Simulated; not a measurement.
# Ni4Si4Ca2, a composed functional: a self-consistent calculation at fixed positions

Program: an electronic-structure code (development build), plane waves with its own PAW datasets. The cell is a known structure type with other elements put in, at an estimated volume. It was generated, and needn't be a real material.

## Input

Lengths are in Å, energies in eV and positions fractional. Keys for the starting density, mixing and convergence are left out.

```yaml
crystal:
  lattice:
    - [3.065071, 2.522789, 0.0]
    - [3.065071, -2.522789, 0.0]
    - [0.0, 0.0, -10.68531]
  atoms:
    - { symbol: Ni, position: [0.2038, 0.2038, 0.0] }
    - { symbol: Ni, position: [0.7962, 0.7962, 0.5] }
    - { symbol: Ni, position: [0.7962, 0.7962, 0.0] }
    - { symbol: Ni, position: [0.2038, 0.2038, 0.5] }
    - { symbol: Si, position: [0.3117, 0.6883, 0.432] }
    - { symbol: Si, position: [0.6883, 0.3117, 0.932] }
    - { symbol: Si, position: [0.6883, 0.3117, 0.568] }
    - { symbol: Si, position: [0.3117, 0.6883, 0.068] }
    - { symbol: Ca, position: [0.2027, 0.7973, 0.75] }
    - { symbol: Ca, position: [0.7973, 0.2027, 0.25] }
kpoints:
  mp_grid: { grid: [5, 5, 2], shift: [0.5, 0.5, 0.0] }
magnetization:
  spin_polarized: false
scf:
  occupations: { method: fermi_dirac }
  lower_state_search: "off"
hamiltonian:
  pseudopotentials: { kind: paw }
  xc: { exchange: { pbe: 0.3, rpbe: 0.7 }, correlation: lda }
basis:
  ecutwfc: 420
```

## Result

- Free energy: -29788.8042 eV per cell, -2978.8804 eV per atom (its zero depends on the PAW datasets)
- Energy extrapolated to zero smearing: -29788.7347 eV per cell
- Valence electrons: 108
- k-points at the start of the run: 18
- Spin: not polarised

Electrons near each atom are the smooth valence density's integral over a sphere (radii in Å: Ni 1.38, Si 1.40, Ca 1.40). The spheres may overlap, only waves up to 11 Å⁻¹ are summed, and the values aren't ionic charges.

| Atom | Electrons |
|---|---|
| Ni 1 | 18.52 |
| Ni 2 | 18.52 |
| Ni 3 | 18.52 |
| Ni 4 | 18.52 |
| Si 5 | 4.22 |
| Si 6 | 4.22 |
| Si 7 | 4.22 |
| Si 8 | 4.22 |
| Ca 9 | 8.42 |
| Ca 10 | 8.42 |

Long-wave Fourier components of the smooth valence density, as the integral over the cell of the density times exp(-iG·r), in electrons:

| h k l | d, Å | Re | Im |
|---|---|---|---|
| 0 0 2 | 5.343 | 57.0 | 0.00 |
| 1 0 0 | 3.896 | 18.4 | 0.00 |
| 0 1 0 | 3.896 | 18.4 | 0.00 |
| 1 0 1 | 3.660 | 9.69 | 0.00 |
| 1 0 -1 | 3.660 | -9.69 | 0.00 |
| 0 1 1 | 3.660 | -9.69 | 0.00 |
| 0 1 -1 | 3.660 | 9.69 | 0.00 |
| 1 0 2 | 3.148 | 11.4 | 0.00 |
| 1 0 -2 | 3.148 | 11.4 | 0.00 |
| 0 1 2 | 3.148 | 11.4 | 0.00 |
| 0 1 -2 | 3.148 | 11.4 | 0.00 |
| 1 1 0 | 3.065 | -29.9 | 0.00 |
| 0 0 4 | 2.671 | 60.8 | 0.00 |
| 1 1 2 | 2.659 | -51.1 | 0.00 |

This state isn't known to be the ground state. Spin polarisation was switched off, and a magnetic state may lie much lower.
